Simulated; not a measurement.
# Fe2HoZr3, PBE: a self-consistent calculation at fixed positions

Program: an electronic-structure code (development build), plane waves with its own PAW datasets. The cell is a crystal's, with a point defect. It was generated, and needn't be a real material.

## Input

Lengths are in Å, energies in eV and positions fractional. Keys for the starting density, mixing and convergence are left out.

```yaml
crystal:
  lattice:
    - [-3.355468, 3.396779, 2.987003]
    - [3.27271, -3.408954, 2.906468]
    - [3.410402, 3.463887, -3.000894]
  atoms:
    - { symbol: Fe, position: [0.244112, 0.261331, 0.993413] }
    - { symbol: Fe, position: [0.729407, 0.696708, 0.989303] }
    - { symbol: Ho, position: [0.665642, 0.174689, 0.837333] }
    - { symbol: Zr, position: [0.152768, 0.336013, 0.517405] }
    - { symbol: Zr, position: [0.379063, 0.855686, 0.167339] }
    - { symbol: Zr, position: [0.781635, 0.628107, 0.501442] }
kpoints:
  mp_grid: { grid: [4, 4, 4], shift: [0.5, 0.5, 0.0] }
magnetization:
  spin_polarized: false
scf:
  occupations: { method: fermi_dirac }
  lower_state_search: "off"
hamiltonian:
  pseudopotentials: { kind: paw }
  xc: pbe
basis:
  ecutwfc: 420
```

## Result

- Free energy: -32828.2759 eV per cell, -5471.3793 eV per atom (its zero depends on the PAW datasets)
- Energy extrapolated to zero smearing: -32827.8363 eV per cell
- Valence electrons: 89
- k-points at the start of the run: 32
- Spin: not polarised

Electrons near each atom are the smooth valence density's integral over a sphere (radii in Å: Fe 1.40, Ho 1.40, Zr 1.40). The spheres may overlap, only waves up to 11 Å⁻¹ are summed, and the values aren't ionic charges.

| Atom | Electrons |
|---|---|
| Fe 1 | 15.54 |
| Fe 2 | 15.59 |
| Ho 3 | 19.05 |
| Zr 4 | 9.87 |
| Zr 5 | 9.89 |
| Zr 6 | 9.90 |

Long-wave Fourier components of the smooth valence density, as its integral over the cell times exp(-iG·r), in electrons:

| h k l | d, Å | Re | Im |
|---|---|---|---|
| 0 0 1 | 4.825 | 23.6 | 9.66 |
| 1 -1 0 | 4.748 | 10.2 | -0.22 |
| 1 0 -1 | 4.482 | 1.86 | 4.62 |
| 0 1 -1 | 4.478 | -7.66 | -5.26 |
| 1 0 0 | 4.461 | -9.38 | 9.97 |
| 0 1 0 | 4.358 | -2.79 | -10.1 |
| 1 -1 1 | 3.430 | 7.69 | -6.77 |
| 1 -1 -1 | 3.340 | 5.64 | 3.41 |
| 1 1 -1 | 2.946 | 7.30 | -1.96 |
| 0 1 -2 | 2.742 | -27.1 | -0.66 |
| 1 0 -2 | 2.719 | 21.9 | 0.91 |
| 2 -1 0 | 2.706 | 23.2 | -4.45 |
| 1 0 1 | 2.706 | -22.4 | 0.95 |
| 2 -1 -1 | 2.688 | -12.6 | -9.86 |

This state isn't known to be the ground state.
